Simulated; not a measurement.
# Pb2Se4Tl2, r2SCAN: a self-consistent calculation at fixed positions

Program: an electronic-structure code (development build), plane waves with its own PAW datasets. The cell is a known structure type with other elements put in, then strained and with its atoms displaced. It was generated, and needn't be a real material.

## Input

Lengths are in Å, energies in eV and positions fractional. Keys for the starting density, mixing and convergence are left out.

```yaml
crystal:
  lattice:
    - [-4.191849, 4.186237, 3.405437]
    - [4.177428, -4.290962, 3.512011]
    - [3.835553, 3.934666, -3.529029]
  atoms:
    - { symbol: Pb, position: [0.749634, 0.246626, 0.509515] }
    - { symbol: Pb, position: [0.252156, 0.749115, 0.502624] }
    - { symbol: Se, position: [0.677868, 0.175359, 0.852289] }
    - { symbol: Se, position: [0.178347, 0.332173, 0.502413] }
    - { symbol: Se, position: [0.32855, 0.826208, 0.165627] }
    - { symbol: Se, position: [0.817683, 0.666014, 0.50157] }
    - { symbol: Tl, position: [0.25543, 0.255763, 0.00868] }
    - { symbol: Tl, position: [0.751583, 0.745485, 0.993014] }
kpoints:
  mp_grid: { grid: [4, 4, 4], shift: [0.0, 0.5, 0.5] }
magnetization:
  spin_polarized: false
scf:
  occupations: { method: fermi_dirac }
  lower_state_search: "off"
hamiltonian:
  pseudopotentials: { kind: paw }
  xc: r2scan
basis:
  ecutwfc: 500
```

## Result

- Free energy: -68673.0538 eV per cell, -8584.1317 eV per atom (its zero depends on the PAW datasets)
- Energy extrapolated to zero smearing: -68672.9998 eV per cell
- Valence electrons: 118
- k-points at the start of the run: 32
- Spin: not polarised

Electrons near each atom are the smooth valence density's integral over a sphere (radii in Å: Pb 1.40, Se 1.40, Tl 1.40). The spheres may overlap, only waves up to 11 Å⁻¹ are summed, and the values aren't ionic charges.

| Atom | Electrons |
|---|---|
| Pb 1 | 12.19 |
| Pb 2 | 12.19 |
| Se 3 | 15.12 |
| Se 4 | 15.00 |
| Se 5 | 15.15 |
| Se 6 | 14.98 |
| Tl 7 | 11.16 |
| Tl 8 | 11.16 |

Long-wave Fourier components of the smooth valence density, as its integral over the cell times exp(-iG·r), in electrons:

| h k l | d, Å | Re | Im |
|---|---|---|---|
| 1 -1 0 | 5.955 | -13.8 | 0.59 |
| 0 0 1 | 5.451 | -14.1 | 0.22 |
| 0 1 -1 | 5.339 | -0.04 | -0.49 |
| 1 0 -1 | 5.245 | 3.11 | 0.20 |
| 0 1 0 | 5.213 | -1.69 | -0.14 |
| 1 0 0 | 5.180 | -1.27 | 0.41 |
| 1 -1 1 | 4.047 | 8.02 | -0.41 |
| 1 -1 -1 | 3.995 | 7.98 | -0.71 |
| 1 1 -1 | 3.458 | 14.7 | 1.02 |
| 1 -2 1 | 3.329 | 35.0 | -1.05 |
| 1 -2 0 | 3.284 | -34.5 | 0.10 |
| 2 -1 -1 | 3.261 | -33.5 | -0.99 |
| 2 -1 0 | 3.259 | 33.4 | 0.06 |
| 0 1 -2 | 3.152 | -31.8 | -2.69 |

This state isn't known to be the ground state.
